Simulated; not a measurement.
# Ga14Rb2, r2SCAN: a self-consistent calculation at fixed positions

Program: an electronic-structure code (development build), plane waves with its own PAW datasets. The cell is a known structure type with other elements put in, at an estimated volume, with no exact symmetry. It was generated, and needn't be a real material.

## Input

Lengths are in Å, energies in eV and positions fractional. Keys for the starting density, mixing and convergence are left out.

```yaml
crystal:
  lattice:
    - [5.83026808, 3.36056725, 0.02681838]
    - [5.81434617, -3.33300079, -0.00292798]
    - [-1.96098622, -3.39425713, -9.68651076]
  atoms:
    - { symbol: Ga, position: [0.742964, 0.172298, 0.548824] }
    - { symbol: Ga, position: [0.267692, 0.822836, 0.418604] }
    - { symbol: Ga, position: [0.581133, 0.466349, 0.157563] }
    - { symbol: Ga, position: [0.398607, 0.565825, 0.876464] }
    - { symbol: Ga, position: [0.448916, 0.239174, 0.262506] }
    - { symbol: Ga, position: [0.537563, 0.761024, 0.740104] }
    - { symbol: Ga, position: [0.489047, 0.265064, 0.745413] }
    - { symbol: Ga, position: [0.071928, 0.250554, 0.270825] }
    - { symbol: Ga, position: [0.437247, 0.796086, 0.256123] }
    - { symbol: Ga, position: [0.986133, 0.742527, 0.735046] }
    - { symbol: Rb, position: [0.016422, 0.21831, 0.912947] }
    - { symbol: Rb, position: [0.874474, 0.812681, 0.094471] }
    - { symbol: Ga, position: [0.83513, 0.830642, 0.438885] }
    - { symbol: Ga, position: [0.777201, 0.570516, 0.569738] }
    - { symbol: Ga, position: [0.130634, 0.17912, 0.556232] }
    - { symbol: Ga, position: [0.24264, 0.441023, 0.441075] }
kpoints:
  mp_grid: { grid: [4, 3, 2], shift: [0.5, 0.5, 0.0] }
magnetization:
  spin_polarized: false
scf:
  occupations: { method: fermi_dirac }
  lower_state_search: "off"
hamiltonian:
  pseudopotentials: { kind: paw }
  xc: r2scan
basis:
  ecutwfc: 500
```

## Result

- Free energy: -59619.9136 eV per cell, -3726.2446 eV per atom (its zero depends on the PAW datasets)
- Energy extrapolated to zero smearing: -59619.8687 eV per cell
- Valence electrons: 200
- k-points at the start of the run: 12
- Spin: not polarised

Electrons near each atom are the smooth valence density's integral over a sphere (radii in Å: Ga 1.40, Rb 1.40). The spheres may overlap, only waves up to 11 Å⁻¹ are summed, and the values aren't ionic charges.

| Atom | Electrons |
|---|---|
| Ga 1 | 12.03 |
| Ga 2 | 12.10 |
| Ga 3 | 12.08 |
| Ga 4 | 12.18 |
| Ga 5 | 12.05 |
| Ga 6 | 11.86 |
| Ga 7 | 11.86 |
| Ga 8 | 12.08 |
| Ga 9 | 12.13 |
| Ga 10 | 11.99 |
| Rb 11 | 7.50 |
| Rb 12 | 7.46 |
| Ga 13 | 12.08 |
| Ga 14 | 12.13 |
| Ga 15 | 12.02 |
| Ga 16 | 12.13 |

Long-wave Fourier components of the smooth valence density, as the integral over the cell of the density times exp(-iG·r), in electrons:

| h k l | d, Å | Re | Im |
|---|---|---|---|
| 0 0 1 | 9.667 | -44.8 | -3.84 |
| 1 0 -1 | 5.712 | -1.19 | -3.70 |
| 1 1 0 | 5.705 | 5.72 | -0.58 |
| 0 1 0 | 5.673 | -14.8 | 1.98 |
| 1 1 -1 | 5.409 | 25.5 | -2.78 |
| 0 1 1 | 5.389 | -20.1 | -2.76 |
| 1 0 0 | 5.380 | -15.7 | -5.81 |
| 0 0 2 | 4.834 | -18.2 | 4.58 |
| 1 0 -2 | 4.557 | 1.71 | 12.6 |
| 1 1 1 | 4.532 | 4.88 | 0.68 |
| 0 1 -1 | 4.512 | -0.65 | 7.35 |
| 1 1 -2 | 4.116 | 15.6 | -3.51 |
| 0 1 2 | 4.111 | -7.67 | -1.09 |
| 1 0 1 | 4.088 | -29.2 | 4.25 |

This state isn't known to be the ground state.
